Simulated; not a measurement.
# Br6C2H2, a composed functional: a self-consistent calculation at fixed positions

Program: an electronic-structure code (development build), plane waves with its own PAW datasets. The cell is a known structure type with other elements put in, at an estimated volume. It was generated, and needn't be a real material.

## Input

Lengths are in Å, energies in eV and positions fractional. Keys for the starting density, mixing and convergence are left out.

```yaml
crystal:
  lattice:
    - [3.138281, 5.435659, 0.0]
    - [-3.138281, 5.435659, 0.0]
    - [0.0, 0.0, 6.919841]
  atoms:
    - { symbol: Br, position: [0.356, 0.688, 0.0] }
    - { symbol: Br, position: [0.312, 0.044, 0.5] }
    - { symbol: Br, position: [0.956, 0.356, 0.0] }
    - { symbol: Br, position: [0.644, 0.312, 0.5] }
    - { symbol: Br, position: [0.688, 0.956, 0.0] }
    - { symbol: Br, position: [0.044, 0.644, 0.5] }
    - { symbol: C, position: [0.66667, 0.66666, 0.096] }
    - { symbol: C, position: [0.33334, 0.33333, 0.596] }
    - { symbol: H, position: [0.66667, 0.66666, 0.239] }
    - { symbol: H, position: [0.33334, 0.33333, 0.739] }
kpoints:
  mp_grid: { grid: [4, 4, 3], shift: [0.0, 0.0, 0.0] }
magnetization:
  spin_polarized: false
scf:
  occupations: { method: methfessel_paxton, width: 0.0894 }
  lower_state_search: "off"
hamiltonian:
  pseudopotentials: { kind: paw }
  xc: { exchange: b88, correlation: vwn5 }
basis:
  ecutwfc: 420
```

## Result

- Free energy: -17555.3518 eV per cell, -1755.5352 eV per atom (its zero depends on the PAW datasets)
- Energy extrapolated to zero smearing: -17555.3518 eV per cell
- Valence electrons: 52
- k-points at the start of the run: 8
- Spin: not polarised

Electrons near each atom are the smooth valence density's integral over a sphere (radii in Å: Br 1.40, C 1.06, H 0.66). The spheres may overlap, only waves up to 11 Å⁻¹ are summed, and the values aren't ionic charges.

| Atom | Electrons |
|---|---|
| Br 1 | 6.12 |
| Br 2 | 6.12 |
| Br 3 | 6.12 |
| Br 4 | 6.12 |
| Br 5 | 6.12 |
| Br 6 | 6.12 |
| C 7 | 4.02 |
| C 8 | 4.02 |
| H 9 | 1.02 |
| H 10 | 1.02 |

Long-wave Fourier components of the smooth valence density, as its integral over the cell times exp(-iG·r), in electrons:

| h k l | d, Å | Re | Im |
|---|---|---|---|
| 0 1 0 | 5.436 | -4.47 | 0.00 |
| 1 0 0 | 5.436 | -4.47 | 0.00 |
| 1 1 0 | 5.436 | -4.47 | 0.00 |
| 0 1 1 | 4.275 | 4.07 | 7.92 |
| 0 1 -1 | 4.275 | -4.07 | 7.92 |
| 1 0 1 | 4.275 | 4.07 | 7.92 |
| 1 0 -1 | 4.275 | -4.07 | 7.92 |
| 1 1 1 | 4.275 | -4.07 | -7.92 |
| 1 1 -1 | 4.275 | 4.07 | -7.92 |
| 0 0 2 | 3.460 | 21.3 | -5.22 |
| 1 2 0 | 3.138 | -2.79 | 0.00 |
| 1 -1 0 | 3.138 | -2.79 | 0.00 |
| 2 1 0 | 3.138 | -2.79 | 0.00 |
| 0 1 2 | 2.919 | -0.33 | 2.00 |

This state isn't known to be the ground state.
